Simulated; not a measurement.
# K2La2Ti2O8, r2SCAN: a self-consistent calculation at fixed positions

Program: an electronic-structure code (development build), plane waves with its own PAW datasets. The cell is disordered. It was generated, and needn't be a real material.

## Input

Lengths are in Å, energies in eV and positions fractional. Keys for the starting density, mixing and convergence are left out.

```yaml
crystal:
  lattice:
    - [6.063803, -1.142004, -0.085887]
    - [-0.746659, 5.850633, 1.164]
    - [1.231231, -1.153197, 5.827419]
  atoms:
    - { symbol: K, position: [0.826515, 0.195856, 0.713326] }
    - { symbol: K, position: [0.542527, 0.489456, 0.290282] }
    - { symbol: La, position: [0.326631, 0.416437, 0.83848] }
    - { symbol: La, position: [0.333091, 0.925034, 0.050955] }
    - { symbol: Ti, position: [0.950401, 0.799095, 0.478079] }
    - { symbol: Ti, position: [0.401348, 0.022805, 0.525773] }
    - { symbol: O, position: [0.808767, 0.27037, 0.324941] }
    - { symbol: O, position: [0.75065, 0.566156, 0.76631] }
    - { symbol: O, position: [0.95648, 0.630295, 0.151381] }
    - { symbol: O, position: [0.166863, 0.688256, 0.679553] }
    - { symbol: O, position: [0.250321, 0.679101, 0.402779] }
    - { symbol: O, position: [0.695086, 0.934856, 0.150289] }
    - { symbol: O, position: [0.645525, 0.743028, 0.93073] }
    - { symbol: O, position: [0.956718, 0.992901, 0.178466] }
kpoints:
  mp_grid: { grid: [3, 3, 3], shift: [0.0, 0.5, 0.0] }
magnetization:
  spin_polarized: false
scf:
  occupations: { method: fermi_dirac }
  lower_state_search: "off"
hamiltonian:
  pseudopotentials: { kind: paw }
  xc: r2scan
basis:
  ecutwfc: 500
```

## Result

- Free energy: -25157.7131 eV per cell, -1796.9795 eV per atom (its zero depends on the PAW datasets)
- Energy extrapolated to zero smearing: -25157.5266 eV per cell
- Valence electrons: 112
- k-points at the start of the run: 14
- Spin: not polarised

Electrons near each atom are the smooth valence density's integral over a sphere (radii in Å: K 1.40, La 1.40, Ti 1.40, O 0.95). The spheres may overlap, only waves up to 11 Å⁻¹ are summed, and the values aren't ionic charges.

| Atom | Electrons |
|---|---|
| K 1 | 8.02 |
| K 2 | 8.10 |
| La 3 | 8.34 |
| La 4 | 8.45 |
| Ti 5 | 10.88 |
| Ti 6 | 10.90 |
| O 7 | 5.43 |
| O 8 | 5.62 |
| O 9 | 5.52 |
| O 10 | 5.61 |
| O 11 | 5.64 |
| O 12 | 5.54 |
| O 13 | 5.60 |
| O 14 | 5.55 |

Long-wave Fourier components of the smooth valence density, as its integral over the cell times exp(-iG·r), in electrons:

| h k l | d, Å | Re | Im |
|---|---|---|---|
| 0 0 1 | 5.910 | -6.77 | -4.92 |
| 1 0 0 | 5.727 | 0.43 | 4.70 |
| 0 1 0 | 5.720 | 4.64 | 19.2 |
| 1 -1 0 | 4.862 | -5.64 | -9.24 |
| 1 0 1 | 4.670 | -0.50 | 1.89 |
| 0 1 1 | 4.209 | 2.18 | -6.42 |
| 1 -1 1 | 4.069 | 9.45 | 10.0 |
| 0 1 -1 | 4.018 | -7.41 | 7.53 |
| 1 0 -1 | 3.717 | -9.82 | 8.61 |
| 1 1 0 | 3.540 | 6.68 | 5.43 |
| 1 -1 -1 | 3.504 | 12.6 | 13.5 |
| 1 1 1 | 3.289 | -5.21 | -13.1 |
| 0 0 2 | 2.955 | -4.87 | -1.79 |
| 2 -1 0 | 2.949 | -6.39 | 7.21 |

This state isn't known to be the ground state.
